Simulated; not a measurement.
# Si4Ta4Rh4, a composed functional: a self-consistent calculation at fixed positions

Program: an electronic-structure code (development build), plane waves with its own PAW datasets. The cell is a slab in vacuum. It was generated, and needn't be a real material.

## Input

Lengths are in Å, energies in eV and positions fractional. Keys for the starting density, mixing and convergence are left out.

```yaml
crystal:
  lattice:
    - [6.541176, 0.0, 0.0]
    - [0.526823, -7.618566, 0.0]
    - [0.0, 0.0, 19.24787355]
  atoms:
    - { symbol: Si, position: [0.841161, 0.628053, 0.55839278] }
    - { symbol: Si, position: [0.763939, 0.109105, 0.45182143] }
    - { symbol: Si, position: [0.293187, 0.853234, 0.53623762] }
    - { symbol: Si, position: [0.214955, 0.350623, 0.44160722] }
    - { symbol: Ta, position: [0.06846, 0.185673, 0.54636402] }
    - { symbol: Ta, position: [0.486561, 0.669206, 0.44248524] }
    - { symbol: Ta, position: [0.525907, 0.313239, 0.54524648] }
    - { symbol: Ta, position: [0.985303, 0.849749, 0.45023253] }
    - { symbol: Rh, position: [0.14645, 0.562847, 0.54448708] }
    - { symbol: Rh, position: [0.32639, 0.111114, 0.4492105] }
    - { symbol: Rh, position: [0.642581, 0.939801, 0.54056837] }
    - { symbol: Rh, position: [0.864477, 0.432501, 0.44379532] }
kpoints:
  mp_grid: { grid: [3, 3, 1], shift: [0.5, 0.0, 0.0] }
magnetization:
  spin_polarized: false
scf:
  occupations: { method: fermi_dirac, width: 0.0635 }
  lower_state_search: "off"
hamiltonian:
  pseudopotentials: { kind: paw }
  xc: { exchange: { rpbe: 0.13, pbe: 0.87 }, correlation: lyp }
efield:
  axis: 3
  dipole_correction: true
basis:
  ecutwfc: 420
```

## Result

- Free energy: -67828.5245 eV per cell, -5652.3770 eV per atom (its zero depends on the PAW datasets)
- Energy extrapolated to zero smearing: -67828.4085 eV per cell
- Valence electrons: 136
- k-points at the start of the run: 5
- Spin: not polarised

Electrons near each atom are the smooth valence density's integral over a sphere (radii in Å: Si 1.40, Ta 1.40, Rh 1.40). The spheres may overlap, only waves up to 11 Å⁻¹ are summed, and the values aren't ionic charges.

| Atom | Electrons |
|---|---|
| Si 1 | 3.71 |
| Si 2 | 3.65 |
| Si 3 | 3.58 |
| Si 4 | 4.53 |
| Ta 5 | 10.98 |
| Ta 6 | 10.82 |
| Ta 7 | 10.83 |
| Ta 8 | 11.05 |
| Rh 9 | 16.52 |
| Rh 10 | 16.67 |
| Rh 11 | 16.30 |
| Rh 12 | 16.20 |

Long-wave Fourier components of the smooth valence density, as its integral over the cell times exp(-iG·r), in electrons:

| h k l | d, Å | Re | Im |
|---|---|---|---|
| 0 0 1 | 19.248 | -127 | -3.68 |
| 0 0 2 | 9.624 | 103 | 6.02 |
| 0 1 0 | 7.619 | -0.63 | -6.26 |
| 0 1 1 | 7.084 | 0.70 | 6.22 |
| 0 1 -1 | 7.084 | -0.43 | 5.54 |
| 1 0 0 | 6.526 | 3.72 | -5.36 |
| 0 0 3 | 6.416 | -70.4 | -6.23 |
| 1 0 1 | 6.180 | -2.88 | 4.37 |
| 1 0 -1 | 6.180 | -3.88 | 5.86 |
| 0 1 2 | 5.973 | 0.18 | -5.38 |
| 0 1 -2 | 5.973 | 2.15 | -4.22 |
| 1 0 2 | 5.401 | 1.53 | -2.95 |
| 1 0 -2 | 5.401 | 3.37 | -5.88 |
| 1 1 0 | 5.134 | -19.6 | 1.02 |

This state isn't known to be the ground state.
